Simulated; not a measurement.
# Rb2NaCrF6, PBE: a self-consistent calculation at fixed positions

Program: an electronic-structure code (development build), plane waves with its own PAW datasets. The cell is strained, with displaced atoms. It was generated, and needn't be a real material.

## Input

Lengths are in Å, energies in eV and positions fractional. Keys for the starting density, mixing and convergence are left out.

```yaml
crystal:
  lattice:
    - [0.026539, 4.323311, 4.334051]
    - [4.302051, 0.012552, 4.348039]
    - [4.241399, 4.276646, 0.073204]
  atoms:
    - { symbol: Rb, position: [0.198932, 0.327189, 0.239803] }
    - { symbol: Rb, position: [0.701961, 0.775252, 0.709105] }
    - { symbol: Na, position: [0.457222, 0.541368, 0.506329] }
    - { symbol: Cr, position: [0.011544, 0.940537, 0.002344] }
    - { symbol: F, position: [0.786974, 0.22222, 0.213114] }
    - { symbol: F, position: [0.252464, 0.710841, 0.252409] }
    - { symbol: F, position: [0.280497, 0.741075, 0.770584] }
    - { symbol: F, position: [0.748374, 0.234777, 0.786496] }
    - { symbol: F, position: [0.22856, 0.18441, 0.811409] }
    - { symbol: F, position: [0.735184, 0.784785, 0.277393] }
kpoints:
  mp_grid: { grid: [4, 4, 4], shift: [0.0, 0.5, 0.0] }
magnetization:
  spin_polarized: false
scf:
  occupations: { method: fermi_dirac }
  lower_state_search: "off"
hamiltonian:
  pseudopotentials: { kind: paw }
  xc: pbe
basis:
  ecutwfc: 420
```

## Result

- Free energy: -16256.7004 eV per cell, -1625.6700 eV per atom (its zero depends on the PAW datasets)
- Energy extrapolated to zero smearing: -16256.4985 eV per cell
- Valence electrons: 83
- k-points at the start of the run: 32
- Spin: not polarised

Electrons near each atom are the smooth valence density's integral over a sphere (radii in Å: Rb 1.40, Na 1.40, Cr 1.40, F 0.96). The spheres may overlap, only waves up to 11 Å⁻¹ are summed, and the values aren't ionic charges.

| Atom | Electrons |
|---|---|
| Rb 1 | 7.50 |
| Rb 2 | 7.52 |
| Na 3 | 8.64 |
| Cr 4 | 13.69 |
| F 5 | 6.66 |
| F 6 | 6.71 |
| F 7 | 6.76 |
| F 8 | 6.66 |
| F 9 | 6.68 |
| F 10 | 6.73 |

Long-wave Fourier components of the smooth valence density, as the integral over the cell of the density times exp(-iG·r), in electrons:

| h k l | d, Å | Re | Im |
|---|---|---|---|
| 1 1 1 | 4.991 | 14.5 | 3.60 |
| 0 1 0 | 4.972 | 5.09 | 7.05 |
| 1 0 0 | 4.950 | 4.51 | -2.80 |
| 0 0 1 | 4.879 | 7.61 | -0.54 |
| 1 1 0 | 4.303 | 19.7 | 1.84 |
| 1 0 1 | 4.293 | 19.9 | -7.14 |
| 0 1 1 | 4.258 | 18.6 | -0.20 |
| 2 1 1 | 3.061 | 11.9 | 3.53 |
| 1 2 1 | 3.058 | 11.9 | 3.75 |
| 1 -1 0 | 3.036 | 10.1 | 10.0 |
| 0 1 -1 | 3.018 | 13.5 | -8.09 |
| 1 1 2 | 3.011 | 12.6 | 1.46 |
| 1 0 -1 | 2.996 | 14.1 | 2.68 |
| 2 2 1 | 2.615 | -2.50 | 3.83 |

This state isn't known to be the ground state. Spin polarisation was switched off, and a magnetic state may lie much lower.
